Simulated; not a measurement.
# BaAlGeHIn2Lu6N2, LDA: a self-consistent calculation at fixed positions

Program: an electronic-structure code (development build), plane waves with its own PAW datasets. The cell is a stack of two films. It was generated, and needn't be a real material.

## Input

Lengths are in Å, energies in eV and positions fractional. Keys for the starting density, mixing and convergence are left out.

```yaml
crystal:
  lattice:
    - [4.282504, 0.04747, -0.021821]
    - [0.052056, 4.775742, 0.100245]
    - [-0.067938, 0.284601, 13.873644]
  atoms:
    - { symbol: Ba, position: [0.802136, 0.899686, 0.138011] }
    - { symbol: Al, position: [0.29942, 0.435749, 0.050173] }
    - { symbol: Ge, position: [0.294079, 0.360061, 0.228203] }
    - { symbol: H, position: [0.279707, 0.772488, 0.044236] }
    - { symbol: In, position: [0.981434, 0.476164, 0.552019] }
    - { symbol: In, position: [0.989136, 0.49094, 0.877497] }
    - { symbol: Lu, position: [0.975413, 0.991372, 0.387075] }
    - { symbol: Lu, position: [0.979159, 0.981493, 0.712653] }
    - { symbol: Lu, position: [0.482933, 0.485216, 0.386609] }
    - { symbol: Lu, position: [0.47692, 0.479254, 0.716332] }
    - { symbol: Lu, position: [0.483157, 0.98571, 0.548064] }
    - { symbol: Lu, position: [0.488233, 0.992892, 0.876453] }
    - { symbol: "N", position: [0.482018, 0.983563, 0.388201] }
    - { symbol: "N", position: [0.478037, 0.977056, 0.711764] }
kpoints:
  mp_grid: { grid: [4, 4, 2], shift: [0.5, 0.0, 0.5] }
magnetization:
  spin_polarized: false
scf:
  occupations: { method: fermi_dirac }
  lower_state_search: "off"
hamiltonian:
  pseudopotentials: { kind: paw }
  xc: lda
basis:
  ecutwfc: 420
```

## Result

- Free energy: -109152.8954 eV per cell, -7796.6354 eV per atom (its zero depends on the PAW datasets)
- Energy extrapolated to zero smearing: -109152.8008 eV per cell
- Valence electrons: 214
- k-points at the start of the run: 16
- Spin: not polarised

Electrons near each atom are the smooth valence density's integral over a sphere (radii in Å: Ba 1.40, Al 1.40, Ge 1.40, H 0.66, In 1.40, Lu 1.40, N 1.02). The spheres may overlap, only waves up to 11 Å⁻¹ are summed, and the values aren't ionic charges.

| Atom | Electrons |
|---|---|
| Ba 1 | 7.40 |
| Al 2 | 2.21 |
| Ge 3 | 13.10 |
| H 4 | 0.68 |
| In 5 | 11.74 |
| In 6 | 11.66 |
| Lu 7 | 23.26 |
| Lu 8 | 23.35 |
| Lu 9 | 23.17 |
| Lu 10 | 23.09 |
| Lu 11 | 23.19 |
| Lu 12 | 22.95 |
| N 13 | 4.95 |
| N 14 | 5.02 |

Long-wave Fourier components of the smooth valence density, as its integral over the cell times exp(-iG·r), in electrons:

| h k l | d, Å | Re | Im |
|---|---|---|---|
| 0 0 1 | 13.864 | -50.0 | 32.7 |
| 0 0 2 | 6.932 | -20.3 | 29.3 |
| 0 1 0 | 4.772 | 26.2 | -4.70 |
| 0 0 3 | 4.621 | 4.92 | -21.6 |
| 0 1 1 | 4.571 | -13.8 | 17.2 |
| 0 1 -1 | 4.455 | 0.39 | -14.7 |
| 1 0 0 | 4.282 | -31.3 | -10.2 |
| 1 0 -1 | 4.103 | 12.2 | 9.50 |
| 1 0 1 | 4.079 | 0.98 | -9.43 |
| 0 1 2 | 4.009 | 13.1 | 12.7 |
| 0 1 -2 | 3.856 | 10.6 | 3.58 |
| 1 0 -2 | 3.660 | -3.39 | 16.1 |
| 1 0 2 | 3.626 | -2.98 | -0.26 |
| 0 0 4 | 3.466 | -26.5 | 25.1 |

This state isn't known to be the ground state.
